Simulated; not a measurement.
# ZnWO6Sr2, a composed functional: a self-consistent calculation at fixed positions

Program: an electronic-structure code (development build), plane waves with its own PAW datasets. The cell matches entry 1541623 of the Crystallography Open Database, at 0.996 times its volume per atom.

## Input

Lengths are in Å, energies in eV and positions fractional. Keys for the starting density, mixing and convergence are left out.

```yaml
crystal:
  lattice:
    - [0.0, 3.972989, 3.972989]
    - [3.972989, 0.0, 3.972989]
    - [3.972989, 3.972989, 0.0]
  atoms:
    - { symbol: Zn, position: [0.5, 0.5, 0.5] }
    - { symbol: W, position: [0.0, 0.0, 0.0] }
    - { symbol: O, position: [0.725, 0.275, 0.275] }
    - { symbol: O, position: [0.275, 0.725, 0.275] }
    - { symbol: O, position: [0.275, 0.725, 0.725] }
    - { symbol: O, position: [0.725, 0.275, 0.725] }
    - { symbol: O, position: [0.275, 0.275, 0.725] }
    - { symbol: O, position: [0.725, 0.725, 0.275] }
    - { symbol: Sr, position: [0.25, 0.25, 0.25] }
    - { symbol: Sr, position: [0.75, 0.75, 0.75] }
kpoints:
  mp_grid: { grid: [2, 2, 2], shift: [0, 0, 0] }
magnetization:
  spin_polarized: false
scf:
  occupations: { method: cold, width: 0.1223 }
hamiltonian:
  pseudopotentials: { kind: paw }
  xc:
    exchange: pbe
    correlation: pbe
    exx: [{ coeff: 0.194, omega: 0.405 }, { coeff: 0.102 }]
basis:
  ecutwfc: 420
```

## Result

The hybrid ran on the mesh above. Its free energy and density were then corrected to a 4×4×4 mesh, by adding the change that a PBE run showed between the two meshes.

- Free energy: -24200.2391 eV per cell, -2420.0239 eV per atom (its zero depends on the PAW datasets)
- Valence electrons: 82
- k-points at the start of the run: 3
- Spin: not polarised

Electrons near each atom are the smooth valence density's integral over a sphere (radii in Å: Zn 1.40, W 1.40, O 0.95, Sr 1.40). The spheres may overlap, only waves up to 11 Å⁻¹ are summed, and the values aren't ionic charges.

| Atom | Electrons |
|---|---|
| Zn 1 | 14.41 |
| W 2 | 11.94 |
| O 3 | 5.69 |
| O 4 | 5.69 |
| O 5 | 5.69 |
| O 6 | 5.69 |
| O 7 | 5.69 |
| O 8 | 5.69 |
| Sr 9 | 8.01 |
| Sr 10 | 8.01 |

Long-wave Fourier components of the smooth valence density, as its integral over the cell times exp(-iG·r), in electrons:

| h k l | d, Å | Re | Im |
|---|---|---|---|
| 0 0 1 | 4.588 | -5.07 | 0.00 |
| 0 1 0 | 4.588 | -5.07 | 0.00 |
| 1 0 0 | 4.588 | -5.07 | 0.00 |
| 1 1 1 | 4.588 | -5.07 | 0.00 |
| 0 1 1 | 3.973 | 17.2 | 0.00 |
| 1 0 1 | 3.973 | 17.2 | 0.00 |
| 1 1 0 | 3.973 | 17.2 | 0.00 |
| 1 2 1 | 2.809 | 15.3 | 0.00 |
| 2 1 1 | 2.809 | 15.3 | 0.00 |
| 0 1 -1 | 2.809 | 15.3 | 0.00 |
| 1 0 -1 | 2.809 | 15.3 | 0.00 |
| 1 1 2 | 2.809 | 15.3 | 0.00 |
| 1 -1 0 | 2.809 | 15.3 | 0.00 |
| 0 1 2 | 2.396 | -1.08 | 0.00 |

This state isn't known to be the ground state.
